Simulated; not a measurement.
# Se4Cu6K2, PBE: a self-consistent calculation at fixed positions

Program: an electronic-structure code (development build), plane waves with its own PAW datasets. The cell is a slab in vacuum. It was generated, and needn't be a real material.

## Input

Lengths are in Å, energies in eV and positions fractional. Keys for the starting density, mixing and convergence are left out.

```yaml
crystal:
  lattice:
    - [8.435572, 0.0, 0.0]
    - [0.013622, 4.156632, 0.0]
    - [0.0, 0.0, 22.87928241]
  atoms:
    - { symbol: Se, position: [0.630211, 0.240443, 0.62848485], spin: 0.0 }
    - { symbol: Se, position: [0.721473, 0.236771, 0.37151515], spin: 0.0 }
    - { symbol: Se, position: [0.958139, 0.749111, 0.51688922], spin: 0.0 }
    - { symbol: Se, position: [0.405332, 0.741649, 0.48865572], spin: 0.0 }
    - { symbol: Cu, position: [0.815756, 0.235771, 0.53895825], spin: 1.0 }
    - { symbol: Cu, position: [0.543083, 0.243394, 0.45845733], spin: 1.0 }
    - { symbol: Cu, position: [0.498213, 0.742902, 0.37981498], spin: 1.0 }
    - { symbol: Cu, position: [0.863484, 0.72369, 0.62198734], spin: 1.0 }
    - { symbol: Cu, position: [0.742799, 0.740761, 0.44488322], spin: 1.0 }
    - { symbol: Cu, position: [0.618771, 0.719945, 0.55742791], spin: 1.0 }
    - { symbol: K, position: [0.236716, 0.225381, 0.58699974], spin: 0.0 }
    - { symbol: K, position: [0.118222, 0.241633, 0.41558907], spin: 0.0 }
kpoints:
  mp_grid: { grid: [2, 4, 1], shift: [0.5, 0.5, 0.0] }
magnetization:
  spin_polarized: true
scf:
  occupations: { method: fermi_dirac }
hamiltonian:
  pseudopotentials: { kind: paw }
  xc: pbe
efield:
  axis: 3
  dipole_correction: true
basis:
  ecutwfc: 420
```

## Result

- Free energy: -64704.9220 eV per cell, -5392.0768 eV per atom (its zero depends on the PAW datasets)
- Energy extrapolated to zero smearing: -64704.9093 eV per cell
- Valence electrons: 196
- k-points at the start of the run: 4
- Spin: collinear, with every site's spin moment under 0.01 μB

Electrons near each atom are the smooth valence density's integral over a sphere (radii in Å: Se 1.40, Cu 1.40, K 1.40). The spheres may overlap, only waves up to 11 Å⁻¹ are summed, and the values aren't ionic charges.

| Atom | Electrons |
|---|---|
| Se 1 | 14.91 |
| Se 2 | 14.91 |
| Se 3 | 15.14 |
| Se 4 | 15.12 |
| Cu 5 | 18.52 |
| Cu 6 | 18.53 |
| Cu 7 | 18.21 |
| Cu 8 | 18.19 |
| Cu 9 | 18.47 |
| Cu 10 | 18.52 |
| K 11 | 7.80 |
| K 12 | 7.80 |

Long-wave Fourier components of the smooth valence density, as its integral over the cell times exp(-iG·r), in electrons:

| h k l | d, Å | Re | Im |
|---|---|---|---|
| 0 0 1 | 22.879 | -168 | 0.79 |
| 0 0 2 | 11.440 | 99.9 | -1.11 |
| 1 0 0 | 8.435 | -35.3 | 74.1 |
| 1 0 1 | 7.915 | 21.7 | -44.4 |
| 1 0 -1 | 7.915 | 36.6 | -78.0 |
| 0 0 3 | 7.626 | -26.1 | 0.85 |
| 1 0 2 | 6.789 | -2.58 | 3.94 |
| 1 0 -2 | 6.789 | -25.8 | 56.4 |
| 0 0 4 | 5.720 | -20.4 | -0.37 |
| 1 0 3 | 5.657 | -12.2 | 26.6 |
| 1 0 -3 | 5.657 | 9.83 | -23.8 |
| 1 0 4 | 4.734 | 16.5 | -34.5 |
| 1 0 -4 | 4.734 | 2.51 | -1.66 |
| 0 0 5 | 4.576 | 27.5 | 0.21 |

This state isn't known to be the ground state.
